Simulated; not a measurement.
# CoMnSn, revPBE with spin-orbit coupling: a self-consistent calculation at fixed positions

Program: an electronic-structure code (development build), plane waves with its own PAW datasets. The cell is a known structure type with other elements put in, at an estimated volume, with no exact symmetry. It was generated, and needn't be a real material.

## Input

Lengths are in Å, energies in eV and positions fractional. Keys for the starting density, mixing and convergence are left out.

```yaml
crystal:
  lattice:
    - [2.85955739, -0.11051788, 0.10275604]
    - [-1.52769628, 2.44031671, -0.09912245]
    - [-0.34940097, 0.07676829, 6.72993204]
  atoms:
    - { symbol: Co, position: [0.960296421, 0.026445906, 0.998087704], spin: 1.71, spin_axis: [0.0, 0.0, 1.0] }
    - { symbol: Mn, position: [0.337356989, 0.677413301, 0.340955643], spin: 2.57, spin_axis: [0.86603, 0.0, -0.5] }
    - { symbol: Sn, position: [0.68963656, 0.343913183, 0.6708474] }
kpoints:
  mp_grid: { grid: [7, 7, 3], shift: [0.0, 0.0, 0.5] }
magnetization:
  noncollinear: true
  spin_orbit: true
scf:
  occupations: { method: fermi_dirac, width: 0.0726 }
hamiltonian:
  pseudopotentials: { kind: paw_fr }
  xc: revpbe
basis:
  ecutwfc: 420
```

## Result

The moments were held by a constraint that the input above leaves out: spin_locking {"lock_directions": true}.

- Free energy: -15062.5429 eV per cell, -5020.8476 eV per atom (its zero depends on the PAW datasets)
- Energy extrapolated to zero smearing: -15062.5083 eV per cell
- Valence electrons: 46
- k-points at the start of the run: 147
- Spin: spinor wavefunctions
- Total spin moment of the cell: about (2.8, 0.0, -0.3) μB

Electrons near each atom are the smooth valence density's integral over a sphere (radii in Å: Co 1.39, Mn 1.40, Sn 1.40). The spheres may overlap, only waves up to 11 Å⁻¹ are summed, and the values aren't ionic charges. The spin moments are the program's own, under a smooth weight round each atom that overlaps its neighbours', so an atom can show some of a neighbour's spin and they needn't add up to the total.

| Atom | Electrons | Spin moment (x, y, z), μB |
|---|---|---|
| Co 1 | 16.42 | 0.01, 0.00, 1.27 |
| Mn 2 | 14.35 | 2.56, 0.00, -1.48 |
| Sn 3 | 12.73 | -0.01, 0.00, 0.00 |

Long-wave Fourier components of the smooth valence density, as its integral over the cell times exp(-iG·r), in electrons:

| h k l | d, Å | Re | Im |
|---|---|---|---|
| 0 0 1 | 6.738 | 2.57 | -0.62 |
| 0 0 2 | 3.369 | 3.85 | 2.96 |
| 1 -1 0 | 2.539 | 1.53 | 6.69 |
| 1 -1 -1 | 2.385 | 3.44 | 2.09 |
| 0 1 0 | 2.380 | 3.32 | 0.69 |
| 1 -1 1 | 2.368 | 25.1 | 3.78 |
| 1 0 0 | 2.365 | 3.62 | 1.22 |
| 0 1 -1 | 2.249 | 3.19 | -3.67 |
| 0 0 3 | 2.246 | 24.7 | -1.32 |
| 1 0 -1 | 2.244 | 24.5 | 1.95 |
| 0 1 1 | 2.239 | 24.6 | -3.13 |
| 1 0 1 | 2.219 | 2.62 | 5.56 |
| 1 -1 -2 | 2.038 | 21.9 | 4.60 |
| 1 -1 2 | 2.017 | 2.49 | 2.65 |
